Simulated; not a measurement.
# PuO2, PBE +U: a self-consistent calculation at fixed positions

Program: an electronic-structure code (development build), plane waves with its own PAW datasets. The cell is a known structure type with other elements put in, at an estimated volume. It was generated, and needn't be a real material.

## Input

Lengths are in Å, energies in eV and positions fractional. Keys for the starting density, mixing and convergence are left out.

```yaml
crystal:
  lattice:
    - [0.0, 2.7186574, 2.7186574]
    - [2.7186574, 0.0, 2.7186574]
    - [2.7186574, 2.7186574, 0.0]
  atoms:
    - { symbol: Pu, position: [0.0, 0.0, 0.0], spin: -0.4 }
    - { symbol: O, position: [0.25, 0.25, 0.25], spin: 0.6 }
    - { symbol: O, position: [0.75, 0.75, 0.75], spin: 0.6 }
kpoints:
  mp_grid: { grid: [6, 6, 6], shift: [0.0, 0.0, 0.0] }
magnetization:
  spin_polarized: true
scf:
  occupations: { method: fermi_dirac }
hamiltonian:
  pseudopotentials: { kind: paw }
  xc: pbe
  hubbard:
    projectors: all-electron-ortho-atomic
    sites: [{ species: Pu, l: f, u_eff: 6.57 }]
basis:
  ecutwfc: 420
```

## Result

- Free energy: -16208.6321 eV per cell, -5402.8774 eV per atom (its zero depends on the PAW datasets)
- Valence electrons: 28
- Spin: collinear
- Total spin moment of the cell: about -4.0 μB

Electrons near each atom are the smooth valence density's integral over a sphere (radii in Å: Pu 1.40, O 0.95). The spheres may overlap, only waves up to 11 Å⁻¹ are summed, and the values aren't ionic charges. The spin moments are the program's own, from other spheres that don't overlap.

| Atom | Electrons | Spin moment, μB |
|---|---|---|
| Pu 1 | 13.10 | -3.70 |
| O 2 | 5.74 | 0.05 |
| O 3 | 5.74 | 0.05 |

Eigenvalues of the Hubbard occupation matrices (spin up; spin down):

- Pu 1 5f: 0.02 0.02 0.02 0.03 0.03 0.03 0.10; 0.06 0.06 0.17 1.00 1.00 1.00 1.00

Long-wave Fourier components of the smooth valence density, as the integral over the cell of the density times exp(-iG·r), in electrons:

| h k l | d, Å | Re | Im |
|---|---|---|---|
| 0 0 1 | 3.139 | 7.75 | 0.00 |
| 0 1 0 | 3.139 | 7.75 | 0.00 |
| 1 0 0 | 3.139 | 7.75 | 0.00 |
| 1 1 1 | 3.139 | 7.75 | 0.00 |
| 0 1 1 | 2.719 | -2.19 | 0.00 |
| 1 0 1 | 2.719 | -2.19 | 0.00 |
| 1 1 0 | 2.719 | -2.19 | 0.00 |
| 0 1 -1 | 1.922 | 8.82 | 0.00 |
| 1 0 -1 | 1.922 | 8.78 | 0.00 |
| 1 1 2 | 1.922 | 8.78 | 0.00 |
| 1 2 1 | 1.922 | 8.78 | 0.00 |
| 1 -1 0 | 1.922 | 8.78 | 0.00 |
| 2 1 1 | 1.922 | 8.82 | 0.00 |
| 0 1 2 | 1.639 | 1.73 | 0.00 |

This state isn't known to be the ground state. An open f shell has many self-consistent states, and a run often ends in a higher one.
